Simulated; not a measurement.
# Co3O6H6, PBE: a self-consistent calculation at fixed positions

Program: an electronic-structure code (development build), plane waves with its own PAW datasets. The cell is a slab in vacuum. It was generated, and needn't be a real material.

## Input

Lengths are in Å, energies in eV and positions fractional. Keys for the starting density, mixing and convergence are left out.

```yaml
crystal:
  lattice:
    - [3.076475, 0.0, 0.0]
    - [-1.51396, -2.694122, 0.0]
    - [0.0, 0.0, 24.567109]
  atoms:
    - { symbol: Co, position: [0.99794, 0.006248, 0.167688] }
    - { symbol: Co, position: [0.038144, 0.025226, 0.353171] }
    - { symbol: Co, position: [0.11067, 0.056725, 0.539568] }
    - { symbol: O, position: [0.665314, 0.32593, 0.021944] }
    - { symbol: O, position: [0.716139, 0.372888, 0.210591] }
    - { symbol: O, position: [0.720603, 0.384963, 0.397669] }
    - { symbol: O, position: [0.353505, 0.655766, 0.124593] }
    - { symbol: O, position: [0.390088, 0.699452, 0.31153] }
    - { symbol: O, position: [0.399535, 0.715146, 0.498644] }
    - { symbol: H, position: [0.657746, 0.351145, 0.060606] }
    - { symbol: H, position: [0.716032, 0.3589, 0.247237] }
    - { symbol: H, position: [0.745397, 0.403104, 0.432693] }
    - { symbol: H, position: [0.358897, 0.684464, 0.087579] }
    - { symbol: H, position: [0.373583, 0.677898, 0.271732] }
    - { symbol: H, position: [0.401263, 0.718442, 0.461591] }
kpoints:
  mp_grid: { grid: [7, 7, 1], shift: [0.5, 0.5, 0.0] }
magnetization:
  spin_polarized: false
scf:
  occupations: { method: fermi_dirac }
  lower_state_search: "off"
hamiltonian:
  pseudopotentials: { kind: paw }
  xc: pbe
basis:
  ecutwfc: 420
```

## Result

- Free energy: -18868.4783 eV per cell, -1257.8986 eV per atom (its zero depends on the PAW datasets)
- Energy extrapolated to zero smearing: -18868.2260 eV per cell
- Valence electrons: 93
- k-points at the start of the run: 25
- Spin: not polarised

Electrons near each atom are the smooth valence density's integral over a sphere (radii in Å: Co 1.39, O 0.95, H 0.66). The spheres may overlap, only waves up to 11 Å⁻¹ are summed, and the values aren't ionic charges.

| Atom | Electrons |
|---|---|
| Co 1 | 16.79 |
| Co 2 | 16.78 |
| Co 3 | 16.40 |
| O 4 | 5.52 |
| O 5 | 5.92 |
| O 6 | 5.95 |
| O 7 | 5.88 |
| O 8 | 5.84 |
| O 9 | 5.89 |
| H 10 | 1.12 |
| H 11 | 1.25 |
| H 12 | 1.38 |
| H 13 | 1.20 |
| H 14 | 1.03 |
| H 15 | 1.22 |

Long-wave Fourier components of the smooth valence density, as the integral over the cell of the density times exp(-iG·r), in electrons:

| h k l | d, Å | Re | Im |
|---|---|---|---|
| 0 0 1 | 24.567 | -19.8 | -47.4 |
| 0 0 2 | 12.284 | 6.26 | -6.68 |
| 0 0 3 | 8.189 | -14.3 | -1.42 |
| 0 0 4 | 6.142 | -7.47 | -8.50 |
| 0 0 5 | 4.913 | 3.77 | 38.7 |
| 0 0 6 | 4.095 | 30.8 | -26.4 |
| 0 0 7 | 3.510 | -5.18 | -1.81 |
| 0 0 8 | 3.071 | -0.20 | -14.3 |
| 0 0 9 | 2.730 | 1.72 | 0.69 |
| 0 1 0 | 2.694 | 20.9 | -4.14 |
| 1 0 0 | 2.682 | 18.4 | -6.59 |
| 0 1 1 | 2.678 | -11.9 | -8.74 |
| 0 1 -1 | 2.678 | -12.5 | 7.81 |
| 1 0 1 | 2.666 | -6.76 | 1.13 |

This state isn't known to be the ground state. Spin polarisation was switched off, and a magnetic state may lie much lower.
